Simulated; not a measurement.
# Ga4Au4Y4, r2SCAN with spin-orbit coupling: a self-consistent calculation at fixed positions

Program: an electronic-structure code (development build), plane waves with its own PAW datasets. The cell is a known structure type with other elements put in, then strained and with its atoms displaced. It was generated, and needn't be a real material.

## Input

Lengths are in Å, energies in eV and positions fractional. Keys for the starting density, mixing and convergence are left out.

```yaml
crystal:
  lattice:
    - [7.29148, -0.043919, 0.035279]
    - [-0.027394, 4.578824, -0.007737]
    - [0.037464, -0.013172, 7.880985]
  atoms:
    - { symbol: Ga, position: [0.171013, 0.220552, 0.087738] }
    - { symbol: Ga, position: [0.338862, 0.742507, 0.561102] }
    - { symbol: Ga, position: [0.685105, 0.255864, 0.434338] }
    - { symbol: Ga, position: [0.811202, 0.798938, 0.938747] }
    - { symbol: Au, position: [0.310708, 0.258057, 0.408144] }
    - { symbol: Au, position: [0.220987, 0.736291, 0.910378] }
    - { symbol: Au, position: [0.788625, 0.23035, 0.101764] }
    - { symbol: Au, position: [0.719233, 0.724445, 0.606459] }
    - { symbol: "Y", position: [0.99719, 0.303783, 0.6829] }
    - { symbol: "Y", position: [0.480965, 0.736851, 0.176602] }
    - { symbol: "Y", position: [0.522916, 0.25622, 0.806744] }
    - { symbol: "Y", position: [0.009779, 0.761499, 0.304296] }
kpoints:
  mp_grid: { grid: [3, 4, 3], shift: [0.0, 0.5, 0.0] }
magnetization:
  noncollinear: true
  spin_orbit: true
scf:
  occupations: { method: fermi_dirac, width: 0.092 }
hamiltonian:
  pseudopotentials: { kind: paw_fr }
  xc: r2scan
basis:
  ecutwfc: 500
```

## Result

- Free energy: -83135.2727 eV per cell, -6927.9394 eV per atom (its zero depends on the PAW datasets)
- Energy extrapolated to zero smearing: -83135.1970 eV per cell
- Valence electrons: 172
- k-points at the start of the run: 18
- Spin: spinor wavefunctions, with every site's spin moment under 0.01 μB

Electrons near each atom are the smooth valence density's integral over a sphere (radii in Å: Ga 1.40, Au 1.40, Y 1.40). The spheres may overlap, only waves up to 11 Å⁻¹ are summed, and the values aren't ionic charges.

| Atom | Electrons |
|---|---|
| Ga 1 | 12.05 |
| Ga 2 | 12.07 |
| Ga 3 | 12.08 |
| Ga 4 | 12.16 |
| Au 5 | 17.99 |
| Au 6 | 17.92 |
| Au 7 | 18.00 |
| Au 8 | 17.99 |
| Y 9 | 8.75 |
| Y 10 | 8.78 |
| Y 11 | 8.75 |
| Y 12 | 8.75 |

Long-wave Fourier components of the smooth valence density, as its integral over the cell times exp(-iG·r), in electrons:

| h k l | d, Å | Re | Im |
|---|---|---|---|
| 0 0 1 | 7.881 | 0.16 | -1.82 |
| 1 0 0 | 7.291 | -3.25 | 1.93 |
| 1 0 1 | 5.378 | 14.5 | -1.68 |
| 1 0 -1 | 5.327 | 22.9 | 1.65 |
| 0 1 0 | 4.579 | -1.16 | -0.04 |
| 0 1 -1 | 3.965 | 33.7 | 7.85 |
| 0 1 1 | 3.953 | -16.6 | -1.95 |
| 0 0 2 | 3.940 | 26.9 | -5.05 |
| 1 -1 0 | 3.898 | -0.73 | 2.96 |
| 1 1 0 | 3.857 | 5.57 | 2.16 |
| 2 0 0 | 3.645 | -46.5 | 5.23 |
| 1 -1 1 | 3.505 | -9.53 | 5.49 |
| 1 -1 -1 | 3.483 | -7.77 | 8.23 |
| 1 0 2 | 3.480 | 17.7 | -4.69 |

This state isn't known to be the ground state.
